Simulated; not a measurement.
# Zn2TlLi, a composed functional: a self-consistent calculation at fixed positions

Program: an electronic-structure code (development build), plane waves with its own PAW datasets. The cell is a known structure type with other elements put in, then strained and with its atoms displaced. It was generated, and needn't be a real material.

## Input

Lengths are in Å, energies in eV and positions fractional. Keys for the starting density, mixing and convergence are left out.

```yaml
crystal:
  lattice:
    - [0.032771, 3.409541, 3.422461]
    - [3.231618, 0.046239, 3.408993]
    - [3.220124, 3.38458, 0.057733]
  atoms:
    - { symbol: Zn, position: [0.246477, 0.255936, 0.25726] }
    - { symbol: Zn, position: [0.751766, 0.658411, 0.809512] }
    - { symbol: Tl, position: [0.956447, 0.028845, 0.005583] }
    - { symbol: Li, position: [0.532243, 0.403973, 0.498571] }
kpoints:
  mp_grid: { grid: [5, 5, 5], shift: [0.0, 0.5, 0.0] }
magnetization:
  spin_polarized: false
scf:
  occupations: { method: fermi_dirac }
  lower_state_search: "off"
hamiltonian:
  pseudopotentials: { kind: paw }
  xc:
    exchange: { pbe: { weight: 1.0, kappa: 0.698, mu: 0.1823 } }
    correlation: pbe
basis:
  ecutwfc: 420
```

## Result

- Free energy: -18184.6239 eV per cell, -4546.1560 eV per atom (its zero depends on the PAW datasets)
- Energy extrapolated to zero smearing: -18184.6076 eV per cell
- Valence electrons: 40
- k-points at the start of the run: 63
- Spin: not polarised

Electrons near each atom are the smooth valence density's integral over a sphere (radii in Å: Zn 1.40, Tl 1.40, Li 1.40). The spheres may overlap, only waves up to 11 Å⁻¹ are summed, and the values aren't ionic charges.

| Atom | Electrons |
|---|---|
| Zn 1 | 11.14 |
| Zn 2 | 11.24 |
| Tl 3 | 11.47 |
| Li 4 | 2.68 |

Long-wave Fourier components of the smooth valence density, as its integral over the cell times exp(-iG·r), in electrons:

| h k l | d, Å | Re | Im |
|---|---|---|---|
| 1 1 1 | 3.886 | 9.17 | -0.20 |
| 1 0 0 | 3.834 | 6.59 | 2.77 |
| 0 1 0 | 3.817 | 1.26 | -4.27 |
| 0 0 1 | 3.799 | 9.52 | -0.98 |
| 1 1 0 | 3.386 | -6.98 | -3.17 |
| 1 0 1 | 3.373 | -7.78 | 5.04 |
| 0 1 1 | 3.209 | -8.49 | -1.49 |
| 2 1 1 | 2.415 | 21.0 | 3.04 |
| 0 1 -1 | 2.365 | 17.7 | 6.10 |
| 1 2 1 | 2.345 | 18.0 | 5.01 |
| 1 1 2 | 2.332 | 20.5 | -1.33 |
| 1 -1 0 | 2.318 | 18.5 | -2.55 |
| 1 0 -1 | 2.314 | 19.9 | 4.15 |
| 2 2 1 | 2.051 | -2.11 | -2.28 |

This state isn't known to be the ground state.
